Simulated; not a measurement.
# Ti2Ge2Dy2, a composed functional: a self-consistent calculation at fixed positions

Program: an electronic-structure code (development build), plane waves with its own PAW datasets. The cell is strained, with displaced atoms. It was generated, and needn't be a real material.

## Input

Lengths are in Å, energies in eV and positions fractional. Keys for the starting density, mixing and convergence are left out.

```yaml
crystal:
  lattice:
    - [3.858664, 0.013272, -0.089005]
    - [0.013272, 3.994627, -0.046669]
    - [-0.167816, -0.087993, 7.335277]
  atoms:
    - { symbol: Ti, position: [0.776194, 0.260673, 0.033882] }
    - { symbol: Ti, position: [0.29692, 0.749249, 0.031103] }
    - { symbol: Ge, position: [0.243926, 0.319803, 0.261631] }
    - { symbol: Ge, position: [0.822488, 0.736679, 0.752035] }
    - { symbol: Dy, position: [0.286403, 0.267442, 0.658255] }
    - { symbol: Dy, position: [0.748143, 0.692812, 0.36616] }
kpoints:
  mp_grid: { grid: [5, 5, 3], shift: [0.0, 0.0, 0.5] }
magnetization:
  spin_polarized: false
scf:
  occupations: { method: fermi_dirac }
  lower_state_search: "off"
hamiltonian:
  pseudopotentials: { kind: paw }
  xc: { exchange: { rpbe: 0.31, b88: 0.69 }, correlation: vwn5 }
basis:
  ecutwfc: 420
```

## Result

- Free energy: -35144.0922 eV per cell, -5857.3487 eV per atom (its zero depends on the PAW datasets)
- Energy extrapolated to zero smearing: -35143.5370 eV per cell
- Valence electrons: 92
- k-points at the start of the run: 38
- Spin: not polarised

Electrons near each atom are the smooth valence density's integral over a sphere (radii in Å: Ti 1.40, Ge 1.40, Dy 1.40). The spheres may overlap, only waves up to 11 Å⁻¹ are summed, and the values aren't ionic charges.

| Atom | Electrons |
|---|---|
| Ti 1 | 11.09 |
| Ti 2 | 11.10 |
| Ge 3 | 13.65 |
| Ge 4 | 13.33 |
| Dy 5 | 18.08 |
| Dy 6 | 18.27 |

Long-wave Fourier components of the smooth valence density, as its integral over the cell times exp(-iG·r), in electrons:

| h k l | d, Å | Re | Im |
|---|---|---|---|
| 0 0 1 | 7.328 | -1.46 | -2.71 |
| 0 1 0 | 3.994 | -13.5 | 0.20 |
| 1 0 0 | 3.856 | 0.70 | -0.45 |
| 0 0 2 | 3.664 | -13.6 | -3.77 |
| 0 1 -1 | 3.542 | 2.69 | -6.51 |
| 1 0 -1 | 3.478 | -1.18 | -2.71 |
| 0 1 1 | 3.473 | 5.06 | 5.88 |
| 1 0 1 | 3.349 | 2.75 | 1.09 |
| 1 1 0 | 2.782 | -26.6 | 3.16 |
| 1 -1 0 | 2.766 | 26.1 | -3.28 |
| 0 1 -2 | 2.732 | 26.1 | 6.10 |
| 1 0 -2 | 2.719 | 16.6 | 1.53 |
| 0 1 2 | 2.669 | -15.4 | -0.61 |
| 1 1 -1 | 2.645 | 32.9 | 0.94 |

This state isn't known to be the ground state.
